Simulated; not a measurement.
# Tl2Se4Al2, PBE: a self-consistent calculation at fixed positions

Program: an electronic-structure code (development build), plane waves with its own PAW datasets. The cell is strained, with displaced atoms. It was generated, and needn't be a real material.

## Input

Lengths are in Å, energies in eV and positions fractional. Keys for the starting density, mixing and convergence are left out.

```yaml
crystal:
  lattice:
    - [0.074599, -0.040626, 6.264693]
    - [4.028522, -3.893184, 3.20641]
    - [4.122364, 4.061625, -3.11051]
  atoms:
    - { symbol: Tl, position: [0.255174, 0.988496, 0.994404] }
    - { symbol: Tl, position: [0.752182, 0.993277, 0.002183] }
    - { symbol: Se, position: [0.653277, 0.491733, 0.835568] }
    - { symbol: Se, position: [0.173682, 0.165374, 0.502943] }
    - { symbol: Se, position: [0.336228, 0.505733, 0.171798] }
    - { symbol: Se, position: [0.84314, 0.816204, 0.494172] }
    - { symbol: Al, position: [0.747849, 0.499661, 0.501298] }
    - { symbol: Al, position: [0.225454, 0.517603, 0.497378] }
kpoints:
  mp_grid: { grid: [4, 3, 3], shift: [0.0, 0.0, 0.0] }
magnetization:
  spin_polarized: false
scf:
  occupations: { method: fermi_dirac }
  lower_state_search: "off"
hamiltonian:
  pseudopotentials: { kind: paw }
  xc: pbe
basis:
  ecutwfc: 420
```

## Result

- Free energy: -45845.0303 eV per cell, -5730.6288 eV per atom (its zero depends on the PAW datasets)
- Energy extrapolated to zero smearing: -45845.0297 eV per cell
- Valence electrons: 96
- k-points at the start of the run: 19
- Spin: not polarised

Electrons near each atom are the smooth valence density's integral over a sphere (radii in Å: Tl 1.40, Se 1.40, Al 1.40). The spheres may overlap, only waves up to 11 Å⁻¹ are summed, and the values aren't ionic charges.

| Atom | Electrons |
|---|---|
| Tl 1 | 11.18 |
| Tl 2 | 11.18 |
| Se 3 | 15.04 |
| Se 4 | 15.08 |
| Se 5 | 15.05 |
| Se 6 | 15.23 |
| Al 7 | 2.15 |
| Al 8 | 2.37 |

Long-wave Fourier components of the smooth valence density, as its integral over the cell times exp(-iG·r), in electrons:

| h k l | d, Å | Re | Im |
|---|---|---|---|
| 0 0 1 | 5.797 | 3.10 | -0.37 |
| 0 1 0 | 5.558 | 2.02 | 1.88 |
| 1 1 0 | 5.023 | 1.28 | 0.58 |
| 1 1 -1 | 4.943 | 2.07 | -0.82 |
| 1 0 -1 | 4.908 | -2.73 | 1.65 |
| 1 0 0 | 4.877 | -0.95 | -1.23 |
| 0 1 1 | 4.072 | -2.51 | 0.55 |
| 0 1 -1 | 3.954 | -5.86 | -0.31 |
| 1 1 1 | 3.197 | 35.8 | 0.55 |
| 1 0 -2 | 3.154 | 34.2 | 0.96 |
| 1 1 -2 | 3.135 | -34.0 | -1.77 |
| 1 2 0 | 3.132 | -35.9 | -2.07 |
| 2 1 -1 | 3.131 | 29.2 | 0.73 |
| 1 0 1 | 3.130 | -33.2 | 0.23 |

This state isn't known to be the ground state.
